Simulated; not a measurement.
# TmFe2Si2, PBE +U: a self-consistent calculation at fixed positions

Program: an electronic-structure code (development build), plane waves with its own PAW datasets. The cell is a known structure type with other elements put in, at an estimated volume. It was generated, and needn't be a real material.

## Input

Lengths are in Å, energies in eV and positions fractional. Keys for the starting density, mixing and convergence are left out.

```yaml
crystal:
  lattice:
    - [0.0, 3.84615377, 0.0]
    - [3.84615377, 0.0, 0.0]
    - [1.92307689, 1.92307689, -5.04408779]
  atoms:
    - { symbol: Tm, position: [0.0, 0.0, 0.0], spin: 2.0 }
    - { symbol: Fe, position: [0.75, 0.25, 0.5], spin: 4.0 }
    - { symbol: Fe, position: [0.25, 0.75, 0.5], spin: 4.0 }
    - { symbol: Si, position: [0.375, 0.375, 0.25], spin: 0.0 }
    - { symbol: Si, position: [0.625, 0.625, 0.75], spin: 0.0 }
kpoints:
  mp_grid: { grid: [5, 5, 4], shift: [0.0, 0.0, 0.0] }
magnetization:
  spin_polarized: true
scf:
  occupations: { method: methfessel_paxton, width: 0.0205 }
hamiltonian:
  pseudopotentials: { kind: paw }
  xc: pbe
  hubbard: { projectors: atomic, sites: [{ species: Fe, l: d, u_eff: 5.08 }] }
basis:
  ecutwfc: 420
```

## Result

- Free energy: -23140.2636 eV per cell, -4628.0527 eV per atom (its zero depends on the PAW datasets)
- Energy extrapolated to zero smearing: -23140.2636 eV per cell
- Valence electrons: 63
- k-points at the start of the run: 51 (the crystal's symmetry wasn't imposed)
- Spin: collinear
- Total spin moment of the cell: about 1.5 μB

Electrons near each atom are the smooth valence density's integral over a sphere (radii in Å: Tm 1.40, Fe 1.40, Si 1.40). The spheres may overlap, only waves up to 11 Å⁻¹ are summed, and the values aren't ionic charges. The spin moments are the program's own, from other spheres that don't overlap.

| Atom | Electrons | Spin moment, μB |
|---|---|---|
| Tm 1 | 20.94 | 1.49 |
| Fe 2 | 16.11 | 2.38 |
| Fe 3 | 16.11 | -2.37 |
| Si 4 | 3.91 | 0.02 |
| Si 5 | 3.91 | -0.01 |

Long-wave Fourier components of the smooth valence density, as its integral over the cell times exp(-iG·r), in electrons:

| h k l | d, Å | Re | Im |
|---|---|---|---|
| 0 0 1 | 5.044 | -8.47 | -0.01 |
| 0 1 1 | 3.594 | 14.9 | -0.02 |
| 1 0 1 | 3.594 | 14.9 | 0.00 |
| 0 1 0 | 3.594 | 14.9 | -0.02 |
| 1 0 0 | 3.594 | 14.9 | 0.00 |
| 1 1 1 | 2.720 | -5.22 | -0.03 |
| 1 -1 0 | 2.720 | -5.22 | 0.04 |
| 0 1 2 | 2.532 | 14.9 | 0.06 |
| 1 0 2 | 2.532 | 15.0 | -0.02 |
| 0 1 -1 | 2.532 | 14.9 | 0.05 |
| 1 0 -1 | 2.532 | 15.0 | 0.01 |
| 0 0 2 | 2.522 | 33.2 | 0.01 |
| 1 1 2 | 2.394 | 33.1 | 0.02 |
| 1 -1 1 | 2.394 | 33.1 | -0.02 |

This state isn't known to be the ground state. An open f shell has many self-consistent states, and a run often ends in a higher one.
